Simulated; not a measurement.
# EuIrIn4Ge2, PBE: a self-consistent calculation at fixed positions

Program: an electronic-structure code (development build), plane waves with its own PAW datasets. The cell is a crystal's, with a point defect. It was generated, and needn't be a real material.

## Input

Lengths are in Å, energies in eV and positions fractional. Keys for the starting density, mixing and convergence are left out.

```yaml
crystal:
  lattice:
    - [4.683541, -0.004621, -0.007231]
    - [-0.004621, 4.742462, -0.033551]
    - [-0.014257, -0.06615, 9.371894]
  atoms:
    - { symbol: Eu, position: [0.98391, 0.004313, 0.494732] }
    - { symbol: Ir, position: [0.003779, 0.993497, 0.000745] }
    - { symbol: In, position: [0.994991, 0.491012, 0.171466] }
    - { symbol: In, position: [0.508075, 0.991002, 0.169454] }
    - { symbol: Ge, position: [0.985455, 0.492909, 0.826248] }
    - { symbol: In, position: [0.482774, 0.004725, 0.836777] }
    - { symbol: In, position: [0.504064, 0.502906, 0.357037] }
    - { symbol: Ge, position: [0.494148, 0.493118, 0.642488] }
kpoints:
  mp_grid: { grid: [4, 4, 2], shift: [0.5, 0.0, 0.0] }
magnetization:
  spin_polarized: true
scf:
  occupations: { method: fermi_dirac, width: 0.1369 }
hamiltonian:
  pseudopotentials: { kind: paw }
  xc: pbe
basis:
  ecutwfc: 420
```

## Result

- Free energy: -51684.3876 eV per cell, -6460.5484 eV per atom (its zero depends on the PAW datasets)
- Energy extrapolated to zero smearing: -51684.2455 eV per cell
- Valence electrons: 114
- k-points at the start of the run: 16
- Spin: collinear
- Total spin moment of the cell: about 6.9 μB

Electrons near each atom are the smooth valence density's integral over a sphere (radii in Å: Eu 1.40, Ir 1.40, In 1.40, Ge 1.40). The spheres may overlap, only waves up to 11 Å⁻¹ are summed, and the values aren't ionic charges. The spin moments are the program's own, from other spheres that don't overlap.

| Atom | Electrons | Spin moment, μB |
|---|---|---|
| Eu 1 | 14.72 | 6.86 |
| Ir 2 | 15.83 | -0.01 |
| In 3 | 11.46 | -0.01 |
| In 4 | 11.46 | -0.01 |
| Ge 5 | 12.59 | 0.00 |
| In 6 | 11.39 | 0.00 |
| In 7 | 11.60 | 0.00 |
| Ge 8 | 12.78 | -0.01 |

Long-wave Fourier components of the smooth valence density, as its integral over the cell times exp(-iG·r), in electrons:

| h k l | d, Å | Re | Im |
|---|---|---|---|
| 0 0 1 | 9.371 | 8.51 | 1.21 |
| 0 1 0 | 4.742 | 3.03 | -0.95 |
| 0 0 2 | 4.686 | -0.64 | 0.65 |
| 1 0 0 | 4.684 | 6.19 | 1.61 |
| 0 1 -1 | 4.255 | 12.5 | 4.26 |
| 0 1 1 | 4.207 | 14.8 | -2.89 |
| 1 0 -1 | 4.195 | 12.8 | -1.08 |
| 1 0 1 | 4.184 | 15.2 | -1.18 |
| 0 1 -2 | 3.357 | 27.9 | -0.79 |
| 1 -1 0 | 3.336 | 5.08 | 0.00 |
| 1 1 0 | 3.329 | 5.12 | -1.38 |
| 1 0 -2 | 3.318 | 23.2 | -3.40 |
| 0 1 2 | 3.310 | 27.7 | 1.98 |
| 1 0 2 | 3.307 | 23.0 | 4.08 |

This state isn't known to be the ground state.
